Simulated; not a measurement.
# Ge4Yb2, PBE: a self-consistent calculation at fixed positions

Program: an electronic-structure code (development build), plane waves with its own PAW datasets. The cell is a known structure type with other elements put in, then strained and with its atoms displaced. It was generated, and needn't be a real material.

## Input

Lengths are in Å, energies in eV and positions fractional. Keys for the starting density, mixing and convergence are left out.

```yaml
crystal:
  lattice:
    - [0.054576, 3.990688, -0.173467]
    - [3.97944, 0.054576, -0.110418]
    - [2.199175, 2.308816, -6.899169]
  atoms:
    - { symbol: Ge, position: [0.400083, 0.414415, 0.182743] }
    - { symbol: Ge, position: [0.168516, 0.662846, 0.651346] }
    - { symbol: Ge, position: [0.320834, 0.821841, 0.33677] }
    - { symbol: Ge, position: [0.598649, 0.580313, 0.833103] }
    - { symbol: Yb, position: [0.99592, 0.993214, 0.013762] }
    - { symbol: Yb, position: [0.73068, 0.25705, 0.49624] }
kpoints:
  mp_grid: { grid: [5, 5, 3], shift: [0.5, 0.0, 0.0] }
magnetization:
  spin_polarized: true
scf:
  occupations: { method: fermi_dirac }
hamiltonian:
  pseudopotentials: { kind: paw }
  xc: pbe
basis:
  ecutwfc: 420
```

## Result

- Free energy: -44770.2425 eV per cell, -7461.7071 eV per atom (its zero depends on the PAW datasets)
- Energy extrapolated to zero smearing: -44770.1850 eV per cell
- Valence electrons: 104
- k-points at the start of the run: 38
- Spin: collinear, with every site's spin moment under 0.01 μB

Electrons near each atom are the smooth valence density's integral over a sphere (radii in Å: Ge 1.40, Yb 1.40). The spheres may overlap, only waves up to 11 Å⁻¹ are summed, and the values aren't ionic charges.

| Atom | Electrons |
|---|---|
| Ge 1 | 13.55 |
| Ge 2 | 13.66 |
| Ge 3 | 13.76 |
| Ge 4 | 13.43 |
| Yb 5 | 22.21 |
| Yb 6 | 22.24 |

Long-wave Fourier components of the smooth valence density, as its integral over the cell times exp(-iG·r), in electrons:

| h k l | d, Å | Re | Im |
|---|---|---|---|
| 0 0 1 | 6.731 | -2.53 | -3.52 |
| 1 0 1 | 3.907 | 0.52 | 0.35 |
| 0 1 1 | 3.868 | 2.37 | -0.79 |
| 0 1 0 | 3.758 | -2.09 | 1.02 |
| 1 0 0 | 3.731 | -0.75 | -0.50 |
| 0 0 2 | 3.366 | 14.6 | -1.60 |
| 1 0 2 | 3.111 | 13.9 | 12.6 |
| 0 1 2 | 3.057 | 18.3 | -17.1 |
| 0 1 -1 | 2.900 | 17.9 | 16.5 |
| 1 0 -1 | 2.860 | 20.1 | -11.9 |
| 1 1 1 | 2.846 | 0.16 | -4.68 |
| 1 -1 0 | 2.779 | 0.09 | -2.80 |
| 1 1 2 | 2.719 | 49.6 | 1.13 |
| 1 -1 1 | 2.589 | 48.4 | 0.88 |

This state isn't known to be the ground state.
